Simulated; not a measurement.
# Pt2H8K4, PBE: a self-consistent calculation at fixed positions

Program: an electronic-structure code (development build), plane waves with its own PAW datasets. The cell is strained, with displaced atoms. It was generated, and needn't be a real material.

## Input

Lengths are in Å, energies in eV and positions fractional. Keys for the starting density, mixing and convergence are left out.

```yaml
crystal:
  lattice:
    - [5.738703, 0.013374, -0.003072]
    - [0.013374, 5.729802, 0.002476]
    - [-0.004449, 0.003586, 8.342668]
  atoms:
    - { symbol: Pt, position: [0.009326, 0.002447, 0.002087] }
    - { symbol: Pt, position: [0.506661, 0.487908, 0.498151] }
    - { symbol: H, position: [0.184106, 0.195635, 0.994678] }
    - { symbol: H, position: [0.308896, 0.688287, 0.491673] }
    - { symbol: H, position: [0.795054, 0.8021, 0.001841] }
    - { symbol: H, position: [0.70741, 0.304127, 0.504675] }
    - { symbol: H, position: [0.979379, 0.994288, 0.193982] }
    - { symbol: H, position: [0.479831, 0.504841, 0.689159] }
    - { symbol: H, position: [0.496347, 0.518493, 0.308718] }
    - { symbol: H, position: [0.99686, 0.010262, 0.802636] }
    - { symbol: K, position: [0.00956, 0.500291, 0.239623] }
    - { symbol: K, position: [0.999306, 0.496901, 0.758052] }
    - { symbol: K, position: [0.496993, 0.992908, 0.243418] }
    - { symbol: K, position: [0.498347, 0.006294, 0.747889] }
kpoints:
  mp_grid: { grid: [3, 3, 2], shift: [0.5, 0.0, 0.0] }
magnetization:
  spin_polarized: false
scf:
  occupations: { method: fermi_dirac, width: 0.0115 }
  lower_state_search: "off"
hamiltonian:
  pseudopotentials: { kind: paw }
  xc: pbe
basis:
  ecutwfc: 420
```

## Result

- Free energy: -31329.3821 eV per cell, -2237.8130 eV per atom (its zero depends on the PAW datasets)
- Energy extrapolated to zero smearing: -31329.3821 eV per cell
- Valence electrons: 80
- k-points at the start of the run: 10
- Spin: not polarised

Electrons near each atom are the smooth valence density's integral over a sphere (radii in Å: Pt 1.40, H 0.66, K 1.40). The spheres may overlap, only waves up to 11 Å⁻¹ are summed, and the values aren't ionic charges.

| Atom | Electrons |
|---|---|
| Pt 1 | 17.47 |
| Pt 2 | 17.51 |
| H 3 | 0.81 |
| H 4 | 0.73 |
| H 5 | 0.69 |
| H 6 | 0.76 |
| H 7 | 0.73 |
| H 8 | 0.73 |
| H 9 | 0.74 |
| H 10 | 0.70 |
| K 11 | 7.82 |
| K 12 | 7.82 |
| K 13 | 7.82 |
| K 14 | 7.82 |

Long-wave Fourier components of the smooth valence density, as its integral over the cell times exp(-iG·r), in electrons:

| h k l | d, Å | Re | Im |
|---|---|---|---|
| 0 0 1 | 8.343 | 1.07 | -0.41 |
| 1 0 0 | 5.739 | 0.03 | -0.79 |
| 0 1 0 | 5.730 | -0.02 | -1.44 |
| 1 0 -1 | 4.730 | 32.7 | -1.43 |
| 1 0 1 | 4.726 | 32.0 | -1.36 |
| 0 1 1 | 4.725 | 32.1 | 0.89 |
| 0 1 -1 | 4.721 | 30.2 | 0.89 |
| 0 0 2 | 4.171 | 2.88 | -0.91 |
| 1 1 0 | 4.064 | 5.80 | -0.59 |
| 1 -1 0 | 4.045 | 5.72 | -1.33 |
| 1 1 -1 | 3.654 | -3.90 | -1.08 |
| 1 1 1 | 3.654 | -3.95 | -1.79 |
| 1 -1 -1 | 3.642 | 1.47 | 1.23 |
| 1 -1 1 | 3.638 | 2.87 | 0.64 |

This state isn't known to be the ground state.
